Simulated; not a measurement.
# S4Li2Nb2, r2SCAN: a self-consistent calculation at fixed positions

Program: an electronic-structure code (development build), plane waves with its own PAW datasets. The cell is strained, with displaced atoms. It was generated, and needn't be a real material.

## Input

Lengths are in Å, energies in eV and positions fractional. Keys for the starting density, mixing and convergence are left out.

```yaml
crystal:
  lattice:
    - [1.544772, 2.946428, 0.087343]
    - [-1.707587, 3.040429, -0.037296]
    - [0.482694, 0.111901, 13.243248]
  atoms:
    - { symbol: S, position: [0.404633, 0.21223, 0.118721] }
    - { symbol: S, position: [0.59484, 0.688124, 0.63313] }
    - { symbol: S, position: [0.358395, 0.36884, 0.351267] }
    - { symbol: S, position: [0.659439, 0.622822, 0.876376] }
    - { symbol: Li, position: [0.996268, 0.977982, 0.990589] }
    - { symbol: Li, position: [0.047488, 0.025112, 0.479445] }
    - { symbol: Nb, position: [0.073752, 0.947209, 0.26012] }
    - { symbol: Nb, position: [0.95615, 0.062781, 0.741514] }
kpoints:
  mp_grid: { grid: [6, 6, 2], shift: [0.5, 0.0, 0.5] }
magnetization:
  spin_polarized: false
scf:
  occupations: { method: methfessel_paxton, width: 0.0495 }
  lower_state_search: "off"
hamiltonian:
  pseudopotentials: { kind: paw }
  xc: r2scan
basis:
  ecutwfc: 500
```

## Result

- Free energy: -13169.2535 eV per cell, -1646.1567 eV per atom (its zero depends on the PAW datasets)
- Energy extrapolated to zero smearing: -13169.2536 eV per cell
- Valence electrons: 56
- k-points at the start of the run: 36
- Spin: not polarised

Electrons near each atom are the smooth valence density's integral over a sphere (radii in Å: S 1.32, Li 1.40, Nb 1.40). The spheres may overlap, only waves up to 11 Å⁻¹ are summed, and the values aren't ionic charges.

| Atom | Electrons |
|---|---|
| S 1 | 5.38 |
| S 2 | 5.73 |
| S 3 | 6.01 |
| S 4 | 5.51 |
| Li 5 | 3.02 |
| Li 6 | 2.70 |
| Nb 7 | 11.75 |
| Nb 8 | 11.57 |

Long-wave Fourier components of the smooth valence density, as the integral over the cell of the density times exp(-iG·r), in electrons:

| h k l | d, Å | Re | Im |
|---|---|---|---|
| 0 0 1 | 13.213 | -0.35 | -0.41 |
| 0 0 2 | 6.607 | -18.6 | 0.99 |
| 0 0 3 | 4.404 | 5.26 | 0.34 |
| 0 0 4 | 3.303 | 6.29 | -0.37 |
| 1 1 0 | 2.989 | 13.5 | -2.96 |
| 1 1 1 | 2.928 | 4.81 | 1.55 |
| 0 1 0 | 2.921 | 11.9 | -0.62 |
| 1 1 -1 | 2.903 | -8.26 | 0.12 |
| 0 1 -1 | 2.887 | 1.57 | 0.87 |
| 0 1 1 | 2.817 | -1.20 | -1.67 |
| 1 0 0 | 2.784 | 8.45 | -1.46 |
| 1 0 1 | 2.766 | -9.72 | 1.74 |
| 1 1 2 | 2.744 | -9.24 | 2.85 |
| 0 1 -2 | 2.731 | -6.71 | 2.44 |

This state isn't known to be the ground state.
